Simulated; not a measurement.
# Pb2Ga4O8, r2SCAN: a self-consistent calculation at fixed positions

Program: an electronic-structure code (development build), plane waves with its own PAW datasets. The cell matches entry 2002297 of the Crystallography Open Database, at 0.984 times its volume per atom.

## Input

Lengths are in Å, energies in eV and positions fractional. Keys for the starting density, mixing and convergence are left out.

```yaml
crystal:
  lattice:
    - [5.35857484, 0.0, 0.0]
    - [0.0, 8.52975296, 0.0]
    - [-2.51656062, 0.0, 4.54186715]
  atoms:
    - { symbol: Pb, position: [0.0599, 0.25, 0.0302] }
    - { symbol: Pb, position: [0.947, 0.7501, 0.974] }
    - { symbol: Ga, position: [0.3488, 0.0535, 0.7127] }
    - { symbol: Ga, position: [0.6585, 0.9486, 0.368] }
    - { symbol: Ga, position: [0.6576, 0.5523, 0.3674] }
    - { symbol: Ga, position: [0.3478, 0.4476, 0.7118] }
    - { symbol: O, position: [0.3684, 0.0607, 0.3715] }
    - { symbol: O, position: [0.3668, 0.4426, 0.3667] }
    - { symbol: O, position: [0.0042, 0.9985, 0.6753] }
    - { symbol: O, position: [0.001, 0.5028, 0.6724] }
    - { symbol: O, position: [0.6349, 0.8408, 0.0012] }
    - { symbol: O, position: [0.6399, 0.5608, 0.0042] }
    - { symbol: O, position: [0.6242, 0.7523, 0.4883] }
    - { symbol: O, position: [0.3868, 0.2494, 0.8706] }
kpoints:
  mp_grid: { grid: [4, 2, 4], shift: [0.0, 0.0, 0.0] }
magnetization:
  spin_polarized: false
scf:
  occupations: { method: fermi_dirac }
  lower_state_search: "off"
hamiltonian:
  pseudopotentials: { kind: paw }
  xc: r2scan
basis:
  ecutwfc: 500
```

## Result

- Free energy: -43553.1451 eV per cell, -3110.9389 eV per atom (its zero depends on the PAW datasets)
- Energy extrapolated to zero smearing: -43553.1451 eV per cell
- Valence electrons: 128
- k-points at the start of the run: 20
- Spin: not polarised

Electrons near each atom are the smooth valence density's integral over a sphere (radii in Å: Pb 1.40, Ga 1.40, O 0.95). The spheres may overlap, only waves up to 11 Å⁻¹ are summed, and the values aren't ionic charges.

| Atom | Electrons |
|---|---|
| Pb 1 | 11.87 |
| Pb 2 | 12.25 |
| Ga 3 | 12.95 |
| Ga 4 | 13.11 |
| Ga 5 | 13.45 |
| Ga 6 | 13.34 |
| O 7 | 5.77 |
| O 8 | 5.78 |
| O 9 | 5.77 |
| O 10 | 5.78 |
| O 11 | 5.70 |
| O 12 | 5.77 |
| O 13 | 5.81 |
| O 14 | 5.79 |

Long-wave Fourier components of the smooth valence density, as the integral over the cell of the density times exp(-iG·r), in electrons:

| h k l | d, Å | Re | Im |
|---|---|---|---|
| 0 1 0 | 8.530 | -2.32 | 3.04 |
| 1 0 0 | 4.687 | -16.2 | 0.33 |
| 1 0 -1 | 4.543 | -2.42 | -9.65 |
| 0 0 1 | 4.542 | -2.41 | 9.71 |
| 0 2 0 | 4.265 | 22.6 | 0.87 |
| 1 1 0 | 4.108 | -31.0 | -2.30 |
| 1 -1 0 | 4.108 | 33.3 | -0.78 |
| 1 1 -1 | 4.009 | 9.33 | 1.83 |
| 1 -1 -1 | 4.009 | -6.70 | -4.89 |
| 0 1 1 | 4.009 | 7.31 | -2.38 |
| 0 1 -1 | 4.009 | -11.5 | -2.99 |
| 1 2 0 | 3.155 | -21.2 | -4.12 |
| 1 -2 0 | 3.155 | -19.2 | -2.82 |
| 1 2 -1 | 3.109 | -26.0 | -7.61 |

This state isn't known to be the ground state.
